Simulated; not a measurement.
# Pt4Tm4, PBE: a self-consistent calculation at fixed positions

Program: an electronic-structure code (development build), plane waves with its own PAW datasets. The cell is a known structure type with other elements put in, at an estimated volume. It was generated, and needn't be a real material.

## Input

Lengths are in Å, energies in eV and positions fractional. Keys for the starting density, mixing and convergence are left out.

```yaml
crystal:
  lattice:
    - [6.919746, 0.0, 0.0]
    - [0.0, 4.306006, 0.0]
    - [0.0, 0.0, 5.383956]
  atoms:
    - { symbol: Pt, position: [0.04, 0.25, 0.653] }
    - { symbol: Pt, position: [0.46, 0.75, 0.153] }
    - { symbol: Pt, position: [0.54, 0.25, 0.847] }
    - { symbol: Pt, position: [0.96, 0.75, 0.347] }
    - { symbol: Tm, position: [0.185, 0.25, 0.144] }
    - { symbol: Tm, position: [0.315, 0.75, 0.644] }
    - { symbol: Tm, position: [0.685, 0.25, 0.356] }
    - { symbol: Tm, position: [0.815, 0.75, 0.856] }
kpoints:
  mp_grid: { grid: [3, 4, 4], shift: [0.5, 0.5, 0.5] }
magnetization:
  spin_polarized: false
scf:
  occupations: { method: fermi_dirac }
  lower_state_search: "off"
hamiltonian:
  pseudopotentials: { kind: paw }
  xc: pbe
basis:
  ecutwfc: 420
```

## Result

- Free energy: -101745.6089 eV per cell, -12718.2011 eV per atom (its zero depends on the PAW datasets)
- Energy extrapolated to zero smearing: -101744.8203 eV per cell
- Valence electrons: 164
- k-points at the start of the run: 8
- Spin: not polarised

Electrons near each atom are the smooth valence density's integral over a sphere (radii in Å: Pt 1.40, Tm 1.40). The spheres may overlap, only waves up to 11 Å⁻¹ are summed, and the values aren't ionic charges.

| Atom | Electrons |
|---|---|
| Pt 1 | 17.12 |
| Pt 2 | 17.12 |
| Pt 3 | 17.12 |
| Pt 4 | 17.12 |
| Tm 5 | 21.04 |
| Tm 6 | 21.04 |
| Tm 7 | 21.04 |
| Tm 8 | 21.04 |

Long-wave Fourier components of the smooth valence density, as its integral over the cell times exp(-iG·r), in electrons:

| h k l | d, Å | Re | Im |
|---|---|---|---|
| 1 0 1 | 4.249 | -12.5 | 0.00 |
| 1 0 -1 | 4.249 | -12.5 | 0.00 |
| 2 0 0 | 3.460 | -3.62 | 0.00 |
| 0 1 1 | 3.363 | -13.3 | 0.00 |
| 0 1 -1 | 3.363 | 13.3 | 0.00 |
| 1 1 1 | 3.025 | -29.7 | 0.00 |
| 1 1 -1 | 3.025 | -29.7 | 0.00 |
| 1 -1 1 | 3.025 | 29.7 | 0.00 |
| 1 -1 -1 | 3.025 | 29.7 | 0.00 |
| 2 0 1 | 2.911 | -18.8 | 0.00 |
| 2 0 -1 | 2.911 | 18.8 | 0.00 |
| 2 1 0 | 2.697 | -61.9 | 0.00 |
| 2 -1 0 | 2.697 | 61.9 | 0.00 |
| 0 0 2 | 2.692 | -27.6 | 0.00 |

This state isn't known to be the ground state.
